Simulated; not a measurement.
# La4Ni4Mg8, r2SCAN: a self-consistent calculation at fixed positions

Program: an electronic-structure code (development build), plane waves with its own PAW datasets. The cell is a slab in vacuum. It was generated, and needn't be a real material.

## Input

Lengths are in Å, energies in eV and positions fractional. Keys for the starting density, mixing and convergence are left out.

```yaml
crystal:
  lattice:
    - [10.125805, 0.0, 0.0]
    - [-0.893238, 4.181605, 0.0]
    - [0.0, 0.0, 24.96814929]
  atoms:
    - { symbol: La, position: [0.481288, 0.742368, 0.49839035] }
    - { symbol: La, position: [0.24331, 0.11352, 0.65956628] }
    - { symbol: La, position: [0.234938, 0.612442, 0.34043372] }
    - { symbol: La, position: [0.981744, 0.002875, 0.53690647] }
    - { symbol: Ni, position: [0.637351, 0.864421, 0.38462291] }
    - { symbol: Ni, position: [0.426874, 0.202536, 0.56682716] }
    - { symbol: Ni, position: [0.066053, 0.493067, 0.46784995] }
    - { symbol: Ni, position: [0.793568, 0.890903, 0.63883034] }
    - { symbol: Mg, position: [0.783146, 0.418295, 0.44713755] }
    - { symbol: Mg, position: [0.500834, 0.693699, 0.62431199] }
    - { symbol: Mg, position: [0.259868, 0.149207, 0.47237018] }
    - { symbol: Mg, position: [0.956748, 0.543436, 0.64020873] }
    - { symbol: Mg, position: [0.924898, 0.928399, 0.39465065] }
    - { symbol: Mg, position: [0.674729, 0.399984, 0.56608518] }
    - { symbol: Mg, position: [0.490759, 0.19768, 0.37750689] }
    - { symbol: Mg, position: [0.193004, 0.647967, 0.54154213] }
kpoints:
  mp_grid: { grid: [2, 4, 1], shift: [0.5, 0.0, 0.0] }
magnetization:
  spin_polarized: false
scf:
  occupations: { method: fermi_dirac }
  lower_state_search: "off"
hamiltonian:
  pseudopotentials: { kind: paw }
  xc: r2scan
efield:
  axis: 3
  dipole_correction: true
  amplitude: -0.122
basis:
  ecutwfc: 500
```

## Result

- Free energy: -63844.1666 eV per cell, -3990.2604 eV per atom (its zero depends on the PAW datasets)
- Energy extrapolated to zero smearing: -63843.9518 eV per cell
- Valence electrons: 196
- k-points at the start of the run: 4
- Spin: not polarised

Electrons near each atom are the smooth valence density's integral over a sphere (radii in Å: La 1.40, Ni 1.38, Mg 1.40). The spheres may overlap, only waves up to 11 Å⁻¹ are summed, and the values aren't ionic charges.

| Atom | Electrons |
|---|---|
| La 1 | 8.29 |
| La 2 | 8.12 |
| La 3 | 8.06 |
| La 4 | 8.30 |
| Ni 5 | 17.32 |
| Ni 6 | 17.68 |
| Ni 7 | 17.58 |
| Ni 8 | 17.26 |
| Mg 9 | 8.85 |
| Mg 10 | 8.96 |
| Mg 11 | 9.03 |
| Mg 12 | 8.91 |
| Mg 13 | 8.79 |
| Mg 14 | 8.97 |
| Mg 15 | 8.97 |
| Mg 16 | 9.26 |

Long-wave Fourier components of the smooth valence density, as the integral over the cell of the density times exp(-iG·r), in electrons:

| h k l | d, Å | Re | Im |
|---|---|---|---|
| 0 0 1 | 24.968 | -158 | 11.2 |
| 0 0 2 | 12.484 | 70.8 | -13.3 |
| 1 0 0 | 9.902 | -6.04 | 1.78 |
| 1 0 1 | 9.205 | 2.22 | 4.27 |
| 1 0 -1 | 9.205 | 6.15 | -3.43 |
| 0 0 3 | 8.323 | 9.21 | 5.43 |
| 1 0 2 | 7.758 | 0.55 | -8.75 |
| 1 0 -2 | 7.758 | 2.41 | -8.42 |
| 1 0 3 | 6.371 | -1.82 | 10.6 |
| 1 0 -3 | 6.371 | -18.7 | 35.0 |
| 0 0 4 | 6.242 | -41.4 | 4.53 |
| 1 0 4 | 5.280 | 4.42 | -8.64 |
| 1 0 -4 | 5.280 | 33.9 | -62.4 |
| 0 0 5 | 4.994 | 26.1 | -7.44 |

This state isn't known to be the ground state. Spin polarisation was switched off, and a magnetic state may lie much lower.
